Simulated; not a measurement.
# TaSr, PBE: a self-consistent calculation at fixed positions

Program: an electronic-structure code (development build), plane waves with its own PAW datasets. The system is an isolated atom, molecule or cluster in a periodic box.

## Input

Lengths are in Å, energies in eV and positions fractional. Keys for the starting density, mixing and convergence are left out.

```yaml
crystal:
  lattice:
    - [7.155534, 0.0, 0.0]
    - [0.0, 7.62386, 0.0]
    - [0.0, 0.0, 10.073292]
  atoms:
    - { symbol: Ta, position: [0.452663, 0.540714, 0.934598] }
    - { symbol: Sr, position: [0.199696, 0.761122, 0.207583] }
kpoints:
  mp_grid: { grid: [1, 1, 1], shift: [0.0, 0.0, 0.0] }
magnetization:
  spin_polarized: false
scf:
  occupations: { method: fermi_dirac }
  lower_state_search: "off"
hamiltonian:
  pseudopotentials: { kind: paw }
  xc: pbe
basis:
  ecutwfc: 420
```

## Result

- Free energy: -13466.7472 eV per cell, -6733.3736 eV per atom (its zero depends on the PAW datasets)
- Energy extrapolated to zero smearing: -13466.4323 eV per cell
- Valence electrons: 23
- k-points at the start of the run: 1
- Spin: not polarised

Electrons near each atom are the smooth valence density's integral over a sphere (radii in Å: Ta 1.40, Sr 1.40). The spheres may overlap, only waves up to 11 Å⁻¹ are summed, and the values aren't ionic charges.

| Atom | Electrons |
|---|---|
| Ta 1 | 10.73 |
| Sr 2 | 7.89 |

Long-wave Fourier components of the smooth valence density, as its integral over the cell times exp(-iG·r), in electrons:

| h k l | d, Å | Re | Im |
|---|---|---|---|
| 0 0 1 | 10.073 | 13.5 | -3.81 |
| 0 1 0 | 7.624 | -10.5 | 11.2 |
| 1 0 0 | 7.155 | -8.30 | -11.0 |
| 0 1 1 | 6.079 | -3.13 | 0.00 |
| 0 1 -1 | 6.079 | -15.7 | 9.13 |
| 1 0 1 | 5.833 | -14.3 | -11.0 |
| 1 0 -1 | 5.833 | -3.05 | 1.34 |
| 1 1 0 | 5.217 | 16.8 | 2.15 |
| 1 -1 0 | 5.217 | 1.86 | 2.79 |
| 0 0 2 | 5.037 | 0.69 | 3.60 |
| 1 1 1 | 4.633 | 11.7 | -1.78 |
| 1 1 -1 | 4.633 | 8.91 | 3.36 |
| 1 -1 1 | 4.633 | 1.25 | 13.0 |
| 1 -1 -1 | 4.633 | 9.85 | -4.95 |

This state isn't known to be the ground state.
